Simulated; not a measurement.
# Mn2Sn4, PBE: a self-consistent calculation at fixed positions

Program: an electronic-structure code (development build), plane waves with its own PAW datasets. The cell matches entry 1524517 of the Crystallography Open Database, at 1.018 times its volume per atom.

## Input

Lengths are in Å, energies in eV and positions fractional. Keys for the starting density, mixing and convergence are left out.

```yaml
crystal:
  lattice:
    - [-3.349148, 3.349148, 2.739572]
    - [3.349148, -3.349148, 2.739572]
    - [3.349148, 3.349148, -2.739572]
  atoms:
    - { symbol: Mn, position: [0.25, 0.25, 0.0] }
    - { symbol: Mn, position: [0.75, 0.75, 0.0] }
    - { symbol: Sn, position: [0.6623, 0.1623, 0.8246] }
    - { symbol: Sn, position: [0.1623, 0.3377, 0.5] }
    - { symbol: Sn, position: [0.3377, 0.8377, 0.1754] }
    - { symbol: Sn, position: [0.8377, 0.6623, 0.5] }
kpoints:
  mp_grid: { grid: [4, 4, 4], shift: [0.5, 0.5, 0.5] }
magnetization:
  spin_polarized: false
scf:
  occupations: { method: fermi_dirac }
  lower_state_search: "off"
hamiltonian:
  pseudopotentials: { kind: paw }
  xc: pbe
basis:
  ecutwfc: 420
```

## Result

- Free energy: -31893.5356 eV per cell, -5315.5893 eV per atom (its zero depends on the PAW datasets)
- Energy extrapolated to zero smearing: -31893.4035 eV per cell
- Valence electrons: 86
- k-points at the start of the run: 11
- Spin: not polarised

Electrons near each atom are the smooth valence density's integral over a sphere (radii in Å: Mn 1.40, Sn 1.40). The spheres may overlap, only waves up to 11 Å⁻¹ are summed, and the values aren't ionic charges.

| Atom | Electrons |
|---|---|
| Mn 1 | 14.42 |
| Mn 2 | 14.42 |
| Sn 3 | 12.22 |
| Sn 4 | 12.22 |
| Sn 5 | 12.22 |
| Sn 6 | 12.22 |

Long-wave Fourier components of the smooth valence density, as its integral over the cell times exp(-iG·r), in electrons:

| h k l | d, Å | Re | Im |
|---|---|---|---|
| 0 0 1 | 4.736 | 13.6 | 0.00 |
| 1 -1 0 | 4.736 | 13.6 | 0.00 |
| 1 -1 -1 | 3.349 | 6.19 | 0.00 |
| 1 -1 1 | 3.349 | 6.19 | 0.00 |
| 1 1 -1 | 2.740 | 10.3 | 0.00 |
| 2 -1 -1 | 2.628 | -21.9 | 0.00 |
| 0 1 1 | 2.628 | 21.9 | 0.00 |
| 0 1 -2 | 2.628 | -21.9 | 0.00 |
| 1 0 1 | 2.628 | -21.9 | 0.00 |
| 1 0 -2 | 2.628 | 21.9 | 0.00 |
| 1 -2 0 | 2.628 | -21.9 | 0.00 |
| 1 -2 1 | 2.628 | 21.9 | 0.00 |
| 2 -1 0 | 2.628 | 21.9 | 0.00 |
| 0 2 -1 | 2.372 | -24.6 | 0.00 |

This state isn't known to be the ground state.
